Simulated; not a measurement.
# Se8Cu4Cd2Ge2, PBE: a self-consistent calculation at fixed positions

Program: an electronic-structure code (development build), plane waves with its own PAW datasets. The cell is a known structure type with other elements put in, then strained and with its atoms displaced. It was generated, and needn't be a real material.

## Input

Lengths are in Å, energies in eV and positions fractional. Keys for the starting density, mixing and convergence are left out.

```yaml
crystal:
  lattice:
    - [8.078194, -0.008462, 0.042129]
    - [-0.007211, 6.955905, 0.094056]
    - [0.034499, 0.090383, 6.634698]
  atoms:
    - { symbol: Se, position: [0.223063, 0.348734, 0.362298] }
    - { symbol: Se, position: [0.273802, 0.660043, 0.87654] }
    - { symbol: Se, position: [0.778111, 0.34247, 0.366449] }
    - { symbol: Se, position: [0.725229, 0.663695, 0.864726] }
    - { symbol: Se, position: [0.005102, 0.195189, 0.829079] }
    - { symbol: Se, position: [0.495424, 0.803952, 0.34238] }
    - { symbol: Cu, position: [0.24238, 0.331494, 0.0047] }
    - { symbol: Cu, position: [0.260334, 0.68609, 0.49123] }
    - { symbol: Cu, position: [0.739088, 0.322526, 0.007424] }
    - { symbol: Cu, position: [0.736547, 0.682825, 0.504972] }
    - { symbol: Se, position: [0.996056, 0.844946, 0.391407] }
    - { symbol: Se, position: [0.490248, 0.149353, 0.88774] }
    - { symbol: Cd, position: [0.995934, 0.861176, 0.00531] }
    - { symbol: Cd, position: [0.495208, 0.16098, 0.487519] }
    - { symbol: Ge, position: [0.001162, 0.184719, 0.489554] }
    - { symbol: Ge, position: [0.511625, 0.822903, 0.97621] }
kpoints:
  mp_grid: { grid: [3, 3, 3], shift: [0.0, 0.0, 0.5] }
magnetization:
  spin_polarized: false
scf:
  occupations: { method: fermi_dirac }
  lower_state_search: "off"
hamiltonian:
  pseudopotentials: { kind: paw }
  xc: pbe
basis:
  ecutwfc: 420
```

## Result

- Free energy: -95356.4227 eV per cell, -5959.7764 eV per atom (its zero depends on the PAW datasets)
- Energy extrapolated to zero smearing: -95356.4196 eV per cell
- Valence electrons: 272
- k-points at the start of the run: 14
- Spin: not polarised

Electrons near each atom are the smooth valence density's integral over a sphere (radii in Å: Se 1.40, Cu 1.40, Cd 1.40, Ge 1.40). The spheres may overlap, only waves up to 11 Å⁻¹ are summed, and the values aren't ionic charges.

| Atom | Electrons |
|---|---|
| Se 1 | 15.19 |
| Se 2 | 15.13 |
| Se 3 | 15.18 |
| Se 4 | 15.25 |
| Se 5 | 15.24 |
| Se 6 | 15.20 |
| Cu 7 | 18.55 |
| Cu 8 | 18.56 |
| Cu 9 | 18.42 |
| Cu 10 | 18.55 |
| Se 11 | 15.11 |
| Se 12 | 15.14 |
| Cd 13 | 18.72 |
| Cd 14 | 18.68 |
| Ge 15 | 13.35 |
| Ge 16 | 13.31 |

Long-wave Fourier components of the smooth valence density, as its integral over the cell times exp(-iG·r), in electrons:

| h k l | d, Å | Re | Im |
|---|---|---|---|
| 1 0 0 | 8.078 | -2.44 | -0.79 |
| 0 1 0 | 6.954 | -4.11 | 0.49 |
| 0 0 1 | 6.633 | -0.50 | -2.67 |
| 1 -1 0 | 5.276 | 3.67 | 8.11 |
| 1 1 0 | 5.264 | -0.11 | -5.98 |
| 1 0 1 | 5.152 | -1.85 | -2.40 |
| 1 0 -1 | 5.100 | 1.04 | 2.28 |
| 0 1 1 | 4.866 | -0.83 | -10.5 |
| 0 1 -1 | 4.736 | 1.49 | -14.5 |
| 1 1 1 | 4.179 | 7.64 | 1.66 |
| 1 -1 -1 | 4.157 | 6.44 | -4.12 |
| 1 -1 1 | 4.102 | 4.34 | 3.44 |
| 1 1 -1 | 4.069 | -0.12 | 6.70 |
| 2 0 0 | 4.039 | -8.66 | -2.29 |

This state isn't known to be the ground state.
